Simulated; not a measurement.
# Ba3MgCo2O9, BLYP: a self-consistent calculation at fixed positions

Program: an electronic-structure code (development build), plane waves with its own PAW datasets. The cell is a known structure type with other elements put in, then strained and with its atoms displaced. It was generated, and needn't be a real material.

## Input

Lengths are in Å, energies in eV and positions fractional. Keys for the starting density, mixing and convergence are left out.

```yaml
crystal:
  lattice:
    - [5.689178, 0.016958, -0.051388]
    - [-2.829898, 4.998146, 0.052034]
    - [-0.063136, 0.037367, 6.744348]
  atoms:
    - { symbol: Ba, position: [0.318451, 0.702062, 0.677224] }
    - { symbol: Ba, position: [0.676285, 0.344785, 0.334591] }
    - { symbol: Ba, position: [0.024725, 0.015575, 0.995215] }
    - { symbol: Mg, position: [0.002168, 0.002181, 0.506017] }
    - { symbol: Co, position: [0.379035, 0.698712, 0.13852] }
    - { symbol: Co, position: [0.68096, 0.369752, 0.825843] }
    - { symbol: O, position: [0.480872, 0.001309, 0.977914] }
    - { symbol: O, position: [0.038136, 0.516651, 0.017162] }
    - { symbol: O, position: [0.473412, 0.481158, 0.012827] }
    - { symbol: O, position: [0.175434, 0.341546, 0.300451] }
    - { symbol: O, position: [0.643264, 0.824135, 0.324723] }
    - { symbol: O, position: [0.183324, 0.823646, 0.326332] }
    - { symbol: O, position: [0.326066, 0.164855, 0.697977] }
    - { symbol: O, position: [0.863604, 0.652944, 0.701213] }
    - { symbol: O, position: [0.861091, 0.211472, 0.675445] }
kpoints:
  mp_grid: { grid: [4, 4, 3], shift: [0.5, 0.5, 0.5] }
magnetization:
  spin_polarized: false
scf:
  occupations: { method: fermi_dirac, width: 0.024 }
  lower_state_search: "off"
hamiltonian:
  pseudopotentials: { kind: paw }
  xc: blyp
basis:
  ecutwfc: 420
```

## Result

- Free energy: -35227.6227 eV per cell, -2348.5082 eV per atom (its zero depends on the PAW datasets)
- Energy extrapolated to zero smearing: -35227.5953 eV per cell
- Valence electrons: 128
- k-points at the start of the run: 24
- Spin: not polarised

Electrons near each atom are the smooth valence density's integral over a sphere (radii in Å: Ba 1.40, Mg 1.40, Co 1.39, O 0.95). The spheres may overlap, only waves up to 11 Å⁻¹ are summed, and the values aren't ionic charges.

| Atom | Electrons |
|---|---|
| Ba 1 | 7.51 |
| Ba 2 | 7.40 |
| Ba 3 | 7.48 |
| Mg 4 | 9.39 |
| Co 5 | 17.88 |
| Co 6 | 17.59 |
| O 7 | 5.64 |
| O 8 | 5.58 |
| O 9 | 5.64 |
| O 10 | 5.54 |
| O 11 | 5.63 |
| O 12 | 5.58 |
| O 13 | 5.63 |
| O 14 | 5.76 |
| O 15 | 5.60 |

Long-wave Fourier components of the smooth valence density, as its integral over the cell times exp(-iG·r), in electrons:

| h k l | d, Å | Re | Im |
|---|---|---|---|
| 0 0 1 | 6.743 | 12.6 | 2.86 |
| 0 1 0 | 5.006 | -7.92 | 2.77 |
| 1 0 0 | 4.959 | -7.26 | -3.07 |
| 1 -1 0 | 4.933 | -7.71 | -1.71 |
| 0 1 1 | 4.041 | 5.23 | 0.42 |
| 1 -1 -1 | 4.023 | -35.0 | 4.30 |
| 1 0 -1 | 4.016 | 1.32 | -8.55 |
| 0 1 -1 | 3.999 | -34.1 | 5.36 |
| 1 0 1 | 3.975 | -34.9 | 1.16 |
| 1 -1 1 | 3.942 | 13.2 | 0.32 |
| 0 0 2 | 3.372 | -8.83 | -1.55 |
| 1 1 0 | 2.886 | 25.3 | -11.5 |
| 1 -2 0 | 2.871 | 26.9 | 8.40 |
| 2 -1 0 | 2.844 | 26.2 | -3.87 |

This state isn't known to be the ground state.
